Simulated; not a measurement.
# K2In2SiO8, a composed functional: a self-consistent calculation at fixed positions

Program: an electronic-structure code (development build), plane waves with its own PAW datasets. The cell is a crystal's, with a point defect. It was generated, and needn't be a real material.

## Input

Lengths are in Å, energies in eV and positions fractional. Keys for the starting density, mixing and convergence are left out.

```yaml
crystal:
  lattice:
    - [5.250044, 0.027639, 0.043378]
    - [-2.601086, 4.470722, -0.071428]
    - [0.073149, -0.096853, 8.82707]
  atoms:
    - { symbol: K, position: [0.991942, 0.9762, 0.251823] }
    - { symbol: K, position: [0.997996, 0.0044, 0.745683] }
    - { symbol: In, position: [0.334481, 0.664548, 0.061535] }
    - { symbol: In, position: [0.671359, 0.338926, 0.563023] }
    - { symbol: Si, position: [0.315824, 0.669133, 0.449366] }
    - { symbol: O, position: [0.33662, 0.663081, 0.246525] }
    - { symbol: O, position: [0.674147, 0.340549, 0.741633] }
    - { symbol: O, position: [0.604646, 0.015331, 0.000692] }
    - { symbol: O, position: [0.58905, 0.600954, 0.495645] }
    - { symbol: O, position: [0.996679, 0.610243, 0.00127] }
    - { symbol: O, position: [0.397116, 0.991984, 0.493723] }
    - { symbol: O, position: [0.423585, 0.401952, 0.001111] }
    - { symbol: O, position: [0.022839, 0.411711, 0.492415] }
kpoints:
  mp_grid: { grid: [4, 4, 2], shift: [0.0, 0.5, 0.5] }
magnetization:
  spin_polarized: false
scf:
  occupations: { method: fermi_dirac }
  lower_state_search: "off"
hamiltonian:
  pseudopotentials: { kind: paw }
  xc: { exchange: b88, correlation: pbe }
basis:
  ecutwfc: 420
```

## Result

- Free energy: -19486.3632 eV per cell, -1498.9510 eV per atom (its zero depends on the PAW datasets)
- Energy extrapolated to zero smearing: -19486.2103 eV per cell
- Valence electrons: 96
- k-points at the start of the run: 16
- Spin: not polarised

Electrons near each atom are the smooth valence density's integral over a sphere (radii in Å: K 1.40, In 1.40, Si 1.40, O 0.95). The spheres may overlap, only waves up to 11 Å⁻¹ are summed, and the values aren't ionic charges.

| Atom | Electrons |
|---|---|
| K 1 | 7.83 |
| K 2 | 7.81 |
| In 3 | 14.47 |
| In 4 | 14.57 |
| Si 5 | 7.48 |
| O 6 | 6.02 |
| O 7 | 5.86 |
| O 8 | 5.56 |
| O 9 | 5.97 |
| O 10 | 5.58 |
| O 11 | 6.07 |
| O 12 | 5.59 |
| O 13 | 6.07 |

Long-wave Fourier components of the smooth valence density, as its integral over the cell times exp(-iG·r), in electrons:

| h k l | d, Å | Re | Im |
|---|---|---|---|
| 0 0 1 | 8.825 | -3.49 | -1.66 |
| 1 0 0 | 4.552 | -9.58 | -1.26 |
| 1 -1 0 | 4.509 | -9.17 | 0.79 |
| 0 1 0 | 4.484 | -10.3 | 3.13 |
| 0 0 2 | 4.412 | 23.4 | -12.3 |
| 1 -1 1 | 4.057 | 15.8 | 11.9 |
| 1 0 1 | 4.051 | -15.5 | -10.9 |
| 1 0 -1 | 4.040 | 15.8 | -12.2 |
| 0 1 -1 | 4.034 | -15.2 | 12.2 |
| 1 -1 -1 | 3.974 | -14.0 | 11.2 |
| 0 1 1 | 3.962 | 17.5 | 12.7 |
| 1 -1 2 | 3.195 | -18.7 | 5.41 |
| 0 1 -2 | 3.180 | -16.7 | -4.92 |
| 1 0 2 | 3.173 | -16.7 | 3.76 |

This state isn't known to be the ground state.
